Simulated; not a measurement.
# Se3, r2SCAN: a self-consistent calculation at fixed positions

Program: an electronic-structure code (development build), plane waves with its own PAW datasets. The cell matches entry 9011648 of the Crystallography Open Database, at 0.980 times its volume per atom.

## Input

Lengths are in Å, energies in eV and positions fractional. Keys for the starting density, mixing and convergence are left out.

```yaml
crystal:
  lattice:
    - [4.339322, 0.0, 0.0]
    - [-2.169661, 3.757965, 0.0]
    - [0.0, 0.0, 4.925449]
  atoms:
    - { symbol: Se, position: [0.2254, 0.0, 0.33333] }
    - { symbol: Se, position: [0.0, 0.2254, 0.66666] }
    - { symbol: Se, position: [0.7746, 0.7746, 0.0] }
kpoints:
  mp_grid: { grid: [5, 5, 4], shift: [0.0, 0.0, 0.5] }
magnetization:
  spin_polarized: false
scf:
  occupations: { method: fermi_dirac }
  lower_state_search: "off"
hamiltonian:
  pseudopotentials: { kind: paw }
  xc: r2scan
basis:
  ecutwfc: 500
```

## Result

- Free energy: -16434.3473 eV per cell, -5478.1158 eV per atom (its zero depends on the PAW datasets)
- Energy extrapolated to zero smearing: -16434.3472 eV per cell
- Valence electrons: 48
- k-points at the start of the run: 14
- Spin: not polarised

Electrons near each atom are the smooth valence density's integral over a sphere (radii in Å: Se 1.40). The spheres may overlap, only waves up to 11 Å⁻¹ are summed, and the values aren't ionic charges.

| Atom | Electrons |
|---|---|
| Se 1 | 15.00 |
| Se 2 | 15.00 |
| Se 3 | 15.00 |

Long-wave Fourier components of the smooth valence density, as its integral over the cell times exp(-iG·r), in electrons:

| h k l | d, Å | Re | Im |
|---|---|---|---|
| 1 0 0 | 3.758 | 16.0 | 0.00 |
| 1 -1 0 | 3.758 | 16.0 | 0.00 |
| 0 1 0 | 3.758 | 16.0 | 0.00 |
| 0 1 1 | 2.988 | 4.62 | 8.01 |
| 0 1 -1 | 2.988 | -13.8 | 23.9 |
| 1 0 1 | 2.988 | -13.8 | 23.9 |
| 1 0 -1 | 2.988 | 4.62 | 8.01 |
| 1 -1 1 | 2.988 | -9.25 | 0.00 |
| 1 -1 -1 | 2.988 | 27.6 | 0.00 |
| 2 -1 0 | 2.170 | -5.48 | 13.9 |
| 1 1 0 | 2.170 | -5.48 | -13.9 |
| 1 -2 0 | 2.170 | -5.48 | -13.9 |
| 0 1 2 | 2.060 | -10.3 | 17.9 |
| 0 1 -2 | 2.060 | 3.58 | 6.21 |

This state isn't known to be the ground state.
